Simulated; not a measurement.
# B2Ba, LDA with spin-orbit coupling: a self-consistent calculation at fixed positions

Program: an electronic-structure code (development build), plane waves with its own PAW datasets. The cell is a known structure type with other elements put in, at an estimated volume. It was generated, and needn't be a real material.

## Input

Lengths are in Å, energies in eV and positions fractional. Keys for the starting density, mixing and convergence are left out.

```yaml
crystal:
  lattice:
    - [3.624781, 0.0, 0.0]
    - [-1.812391, 3.139155, 0.0]
    - [0.0, 0.0, 3.900786]
  atoms:
    - { symbol: B, position: [0.3333, 0.6667, 0.5] }
    - { symbol: B, position: [0.6666, 0.3333, 0.5] }
    - { symbol: Ba, position: [0.0, 0.0, 0.0] }
kpoints:
  mp_grid: { grid: [6, 6, 5], shift: [0.0, 0.0, 0.5] }
magnetization:
  noncollinear: true
  spin_orbit: true
scf:
  occupations: { method: fermi_dirac }
hamiltonian:
  pseudopotentials: { kind: paw_fr }
  xc: lda
basis:
  ecutwfc: 420
```

## Result

- Free energy: -6081.6329 eV per cell, -2027.2110 eV per atom (its zero depends on the PAW datasets)
- Energy extrapolated to zero smearing: -6081.6131 eV per cell
- Valence electrons: 16
- k-points at the start of the run: 39
- Spin: spinor wavefunctions, with every site's spin moment under 0.01 μB

Electrons near each atom are the smooth valence density's integral over a sphere (radii in Å: B 1.15, Ba 1.40). The spheres may overlap, only waves up to 11 Å⁻¹ are summed, and the values aren't ionic charges.

| Atom | Electrons |
|---|---|
| B 1 | 2.61 |
| B 2 | 2.61 |
| Ba 3 | 7.64 |

Long-wave Fourier components of the smooth valence density, as its integral over the cell times exp(-iG·r), in electrons:

| h k l | d, Å | Re | Im |
|---|---|---|---|
| 0 0 1 | 3.901 | 1.32 | 0.00 |
| 0 1 0 | 3.139 | 2.28 | 0.00 |
| 1 0 0 | 3.139 | 2.28 | 0.00 |
| 1 -1 0 | 3.139 | 2.28 | 0.00 |
| 0 1 1 | 2.446 | 3.04 | 0.00 |
| 0 1 -1 | 2.446 | 3.04 | 0.00 |
| 1 0 1 | 2.446 | 3.04 | 0.00 |
| 1 0 -1 | 2.446 | 3.04 | 0.00 |
| 1 -1 1 | 2.446 | 3.04 | 0.00 |
| 1 -1 -1 | 2.446 | 3.04 | 0.00 |
| 0 0 2 | 1.950 | 1.58 | 0.00 |
| 1 1 0 | 1.812 | 0.85 | 0.00 |
| 1 -2 0 | 1.812 | 0.85 | 0.00 |
| 2 -1 0 | 1.812 | 0.85 | 0.00 |

This state isn't known to be the ground state.
